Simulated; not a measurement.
# RbF, PBE0: a self-consistent calculation at fixed positions

Program: an electronic-structure code (development build), plane waves with its own PAW datasets. The cell matches entry 9008708 of the Crystallography Open Database, at 1.020 times its volume per atom.

## Input

Lengths are in Å, energies in eV and positions fractional. Keys for the starting density, mixing and convergence are left out.

```yaml
crystal:
  lattice:
    - [0.0, 2.83818, 2.83818]
    - [2.83818, 0.0, 2.83818]
    - [2.83818, 2.83818, 0.0]
  atoms:
    - { symbol: Rb, position: [0.0, 0.0, 0.0] }
    - { symbol: F, position: [0.5, 0.5, 0.5] }
kpoints:
  mp_grid: { grid: [3, 3, 3], shift: [0, 0, 0] }
magnetization:
  spin_polarized: false
scf:
  occupations: { method: fermi_dirac }
hamiltonian:
  pseudopotentials: { kind: paw }
  xc: pbe0
basis:
  ecutwfc: 420
```

## Result

The hybrid ran on the mesh above. Its free energy and density were then corrected to a 6×6×6 mesh, by adding the change that a PBE run showed between the two meshes.

- Free energy: -4080.4734 eV per cell, -2040.2367 eV per atom (its zero depends on the PAW datasets)
- Valence electrons: 16
- k-points at the start of the run: 4
- Spin: not polarised

Electrons near each atom are the smooth valence density's integral over a sphere (radii in Å: Rb 1.40, F 0.96). The spheres may overlap, only waves up to 11 Å⁻¹ are summed, and the values aren't ionic charges.

| Atom | Electrons |
|---|---|
| Rb 1 | 7.48 |
| F 2 | 6.72 |

Long-wave Fourier components of the smooth valence density, as its integral over the cell times exp(-iG·r), in electrons:

| h k l | d, Å | Re | Im |
|---|---|---|---|
| 0 0 1 | 3.277 | -1.22 | 0.00 |
| 0 1 0 | 3.277 | -1.22 | 0.00 |
| 1 0 0 | 3.277 | -1.22 | 0.00 |
| 1 1 1 | 3.277 | -1.22 | 0.00 |
| 0 1 1 | 2.838 | 9.36 | 0.00 |
| 1 0 1 | 2.838 | 9.36 | 0.00 |
| 1 1 0 | 2.838 | 9.36 | 0.00 |
| 0 1 -1 | 2.007 | 5.84 | 0.00 |
| 1 0 -1 | 2.007 | 5.84 | 0.00 |
| 1 1 2 | 2.007 | 5.84 | 0.00 |
| 1 2 1 | 2.007 | 5.84 | 0.00 |
| 1 -1 0 | 2.007 | 5.84 | 0.00 |
| 2 1 1 | 2.007 | 5.84 | 0.00 |
| 0 1 2 | 1.712 | -2.23 | 0.00 |

This state isn't known to be the ground state.
